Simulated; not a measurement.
# Pt6Zn2, PBE: a self-consistent calculation at fixed positions

Program: an electronic-structure code (development build), plane waves with its own PAW datasets. The cell is strained, with displaced atoms. It was generated, and needn't be a real material.

## Input

Lengths are in Å, energies in eV and positions fractional. Keys for the starting density, mixing and convergence are left out.

```yaml
crystal:
  lattice:
    - [3.905694, 0.026759, -4.054291]
    - [-0.022973, 3.965039, -0.049732]
    - [3.910356, -0.072705, 4.058953]
  atoms:
    - { symbol: Pt, position: [0.261631, 0.482121, 0.78319] }
    - { symbol: Pt, position: [0.731935, 0.50609, 0.251806] }
    - { symbol: Pt, position: [0.047436, 0.960787, 0.495331] }
    - { symbol: Pt, position: [0.486959, 0.980442, 0.969777] }
    - { symbol: Pt, position: [0.199131, 0.501887, 0.226085] }
    - { symbol: Pt, position: [0.762447, 0.430166, 0.710475] }
    - { symbol: Zn, position: [0.983929, 0.053841, 0.951808] }
    - { symbol: Zn, position: [0.474775, 0.000265, 0.486356] }
kpoints:
  mp_grid: { grid: [3, 5, 3], shift: [0.5, 0.0, 0.0] }
magnetization:
  spin_polarized: false
scf:
  occupations: { method: gaussian, width: 0.084 }
  lower_state_search: "off"
hamiltonian:
  pseudopotentials: { kind: paw }
  xc: pbe
basis:
  ecutwfc: 420
```

## Result

- Free energy: -81776.7237 eV per cell, -10222.0905 eV per atom (its zero depends on the PAW datasets)
- Energy extrapolated to zero smearing: -81776.7098 eV per cell
- Valence electrons: 132
- k-points at the start of the run: 23
- Spin: not polarised

Electrons near each atom are the smooth valence density's integral over a sphere (radii in Å: Pt 1.40, Zn 1.40). The spheres may overlap, only waves up to 11 Å⁻¹ are summed, and the values aren't ionic charges.

| Atom | Electrons |
|---|---|
| Pt 1 | 17.16 |
| Pt 2 | 16.92 |
| Pt 3 | 17.11 |
| Pt 4 | 16.99 |
| Pt 5 | 17.08 |
| Pt 6 | 17.03 |
| Zn 7 | 11.58 |
| Zn 8 | 11.41 |

Long-wave Fourier components of the smooth valence density, as its integral over the cell times exp(-iG·r), in electrons:

| h k l | d, Å | Re | Im |
|---|---|---|---|
| 0 0 1 | 5.631 | 0.81 | 4.09 |
| 1 0 0 | 5.625 | 2.63 | -5.70 |
| 1 0 -1 | 4.056 | -7.72 | -1.00 |
| 0 1 0 | 3.964 | -7.10 | -4.84 |
| 1 0 1 | 3.908 | -6.40 | -4.50 |
| 0 1 -1 | 3.281 | -9.62 | -8.48 |
| 1 1 0 | 3.254 | 1.10 | -6.22 |
| 1 -1 0 | 3.227 | -8.01 | -2.39 |
| 0 1 1 | 3.203 | 5.08 | 1.91 |
| 1 1 -1 | 2.871 | -5.71 | -2.33 |
| 0 0 2 | 2.815 | -3.90 | 6.89 |
| 2 0 0 | 2.813 | -4.14 | -5.19 |
| 1 -1 -1 | 2.800 | 0.57 | 16.7 |
| 1 -1 1 | 2.799 | -5.69 | 15.4 |

This state isn't known to be the ground state.
